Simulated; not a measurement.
# CsIO3, HSE06: a self-consistent calculation at fixed positions

Program: an electronic-structure code (development build), plane waves with its own PAW datasets. The cell is strained, with displaced atoms. It was generated, and needn't be a real material.

## Input

Lengths are in Å, energies in eV and positions fractional. Keys for the starting density, mixing and convergence are left out.

```yaml
crystal:
  lattice:
    - [3.293982, 1.907346, 2.706058]
    - [-3.307675, 1.949657, 2.692906]
    - [0.029796, -3.823938, 2.676094]
  atoms:
    - { symbol: Cs, position: [0.305967, 0.313086, 0.303195] }
    - { symbol: I, position: [0.795433, 0.803492, 0.801412] }
    - { symbol: O, position: [0.811512, 0.398999, 0.818579] }
    - { symbol: O, position: [0.808375, 0.814296, 0.407881] }
    - { symbol: O, position: [0.400312, 0.804413, 0.823137] }
kpoints:
  mp_grid: { grid: [2, 2, 2], shift: [0, 0, 0] }
magnetization:
  spin_polarized: false
scf:
  occupations: { method: fermi_dirac, width: 0.1157 }
hamiltonian:
  pseudopotentials: { kind: paw }
  xc: hse06
basis:
  ecutwfc: 420
```

## Result

The hybrid ran on the mesh above. Its free energy and density were then corrected to a 4×4×4 mesh, by adding the change that a PBE run showed between the two meshes.

- Free energy: -14891.1743 eV per cell, -2978.2349 eV per atom (its zero depends on the PAW datasets)
- Valence electrons: 44
- k-points at the start of the run: 8
- Spin: not polarised

Electrons near each atom are the smooth valence density's integral over a sphere (radii in Å: Cs 1.40, I 1.40, O 0.95). The spheres may overlap, only waves up to 11 Å⁻¹ are summed, and the values aren't ionic charges.

| Atom | Electrons |
|---|---|
| Cs 1 | 6.71 |
| I 2 | 15.68 |
| O 3 | 5.66 |
| O 4 | 5.71 |
| O 5 | 5.71 |

Long-wave Fourier components of the smooth valence density, as the integral over the cell of the density times exp(-iG·r), in electrons:

| h k l | d, Å | Re | Im |
|---|---|---|---|
| 0 1 0 | 4.689 | 1.68 | 14.0 |
| 1 0 0 | 4.670 | 1.32 | 14.1 |
| 0 0 1 | 4.667 | 2.41 | 13.9 |
| 0 1 -1 | 3.334 | 10.8 | -0.14 |
| 1 1 0 | 3.317 | -12.1 | 2.65 |
| 1 0 1 | 3.305 | -12.9 | 2.37 |
| 1 -1 0 | 3.301 | 10.9 | 1.08 |
| 1 0 -1 | 3.297 | 10.8 | -0.03 |
| 0 1 1 | 3.282 | -12.4 | 2.82 |
| 1 1 -1 | 2.716 | -3.71 | -3.07 |
| 1 -1 1 | 2.711 | -4.81 | -2.14 |
| 1 1 1 | 2.692 | 7.08 | -6.44 |
| 1 -1 -1 | 2.679 | -3.96 | 2.32 |
| 0 2 0 | 2.345 | -11.3 | 14.5 |

This state isn't known to be the ground state.
